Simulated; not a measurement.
# Sn4Ga2Nb10, a composed functional: a self-consistent calculation at fixed positions

Program: an electronic-structure code (development build), plane waves with its own PAW datasets. The cell matches entry 2020043 of the Crystallography Open Database, at 1.050 times its volume per atom.

## Input

Lengths are in Å, energies in eV and positions fractional. Keys for the starting density, mixing and convergence are left out.

```yaml
crystal:
  lattice:
    - [-5.3792546, 5.3792546, 2.63068213]
    - [5.3792546, -5.3792546, 2.63068213]
    - [5.3792546, 5.3792546, -2.63068213]
  atoms:
    - { symbol: Sn, position: [0.668, 0.168, 0.836] }
    - { symbol: Sn, position: [0.168, 0.332, 0.5] }
    - { symbol: Sn, position: [0.332, 0.832, 0.164] }
    - { symbol: Sn, position: [0.832, 0.668, 0.5] }
    - { symbol: Ga, position: [0.25, 0.25, 0.0] }
    - { symbol: Ga, position: [0.75, 0.75, 0.0] }
    - { symbol: Nb, position: [0.75, 0.25, 0.5] }
    - { symbol: Nb, position: [0.25, 0.75, 0.5] }
    - { symbol: Nb, position: [0.2204, 0.0724, 0.2928] }
    - { symbol: Nb, position: [0.0724, 0.7796, 0.852] }
    - { symbol: Nb, position: [0.7796, 0.9276, 0.7072] }
    - { symbol: Nb, position: [0.9276, 0.2204, 0.148] }
    - { symbol: Nb, position: [0.2796, 0.5724, 0.852] }
    - { symbol: Nb, position: [0.4276, 0.2796, 0.7072] }
    - { symbol: Nb, position: [0.7204, 0.4276, 0.148] }
    - { symbol: Nb, position: [0.5724, 0.7204, 0.2928] }
kpoints:
  mp_grid: { grid: [4, 4, 3], shift: [0.0, 0.0, 0.5] }
magnetization:
  spin_polarized: false
scf:
  occupations: { method: fermi_dirac }
  lower_state_search: "off"
hamiltonian:
  pseudopotentials: { kind: paw }
  xc:
    exchange: { pbe: { weight: 1.0, kappa: 1.204, mu: 0.1021 } }
    correlation: lyp
basis:
  ecutwfc: 420
```

## Result

- Free energy: -75851.2244 eV per cell, -4740.7015 eV per atom (its zero depends on the PAW datasets)
- Energy extrapolated to zero smearing: -75851.0420 eV per cell
- Valence electrons: 212
- k-points at the start of the run: 17
- Spin: not polarised

Electrons near each atom are the smooth valence density's integral over a sphere (radii in Å: Sn 1.40, Ga 1.40, Nb 1.40). The spheres may overlap, only waves up to 11 Å⁻¹ are summed, and the values aren't ionic charges.

| Atom | Electrons |
|---|---|
| Sn 1 | 12.62 |
| Sn 2 | 12.62 |
| Sn 3 | 12.62 |
| Sn 4 | 12.62 |
| Ga 5 | 12.42 |
| Ga 6 | 12.42 |
| Nb 7 | 11.43 |
| Nb 8 | 11.43 |
| Nb 9 | 11.22 |
| Nb 10 | 11.22 |
| Nb 11 | 11.22 |
| Nb 12 | 11.22 |
| Nb 13 | 11.22 |
| Nb 14 | 11.22 |
| Nb 15 | 11.22 |
| Nb 16 | 11.22 |

Long-wave Fourier components of the smooth valence density, as its integral over the cell times exp(-iG·r), in electrons:

| h k l | d, Å | Re | Im |
|---|---|---|---|
| 0 0 1 | 7.607 | 4.20 | 0.00 |
| 1 -1 0 | 7.607 | 4.20 | 0.00 |
| 1 -1 -1 | 5.379 | 6.76 | 0.00 |
| 1 -1 1 | 5.379 | 6.76 | 0.00 |
| 0 0 2 | 3.804 | 8.81 | 0.00 |
| 2 -2 0 | 3.804 | 8.81 | 0.00 |
| 0 1 1 | 3.551 | 8.09 | 0.00 |
| 0 1 -2 | 3.551 | -8.09 | 0.00 |
| 1 0 -2 | 3.551 | 8.09 | 0.00 |
| 1 -2 0 | 3.551 | -8.09 | 0.00 |
| 1 -2 1 | 3.551 | 8.09 | 0.00 |
| 2 -1 0 | 3.551 | 8.09 | 0.00 |
| 2 -1 -1 | 3.551 | -8.09 | 0.00 |
| 1 0 1 | 3.551 | -8.09 | 0.00 |

This state isn't known to be the ground state.
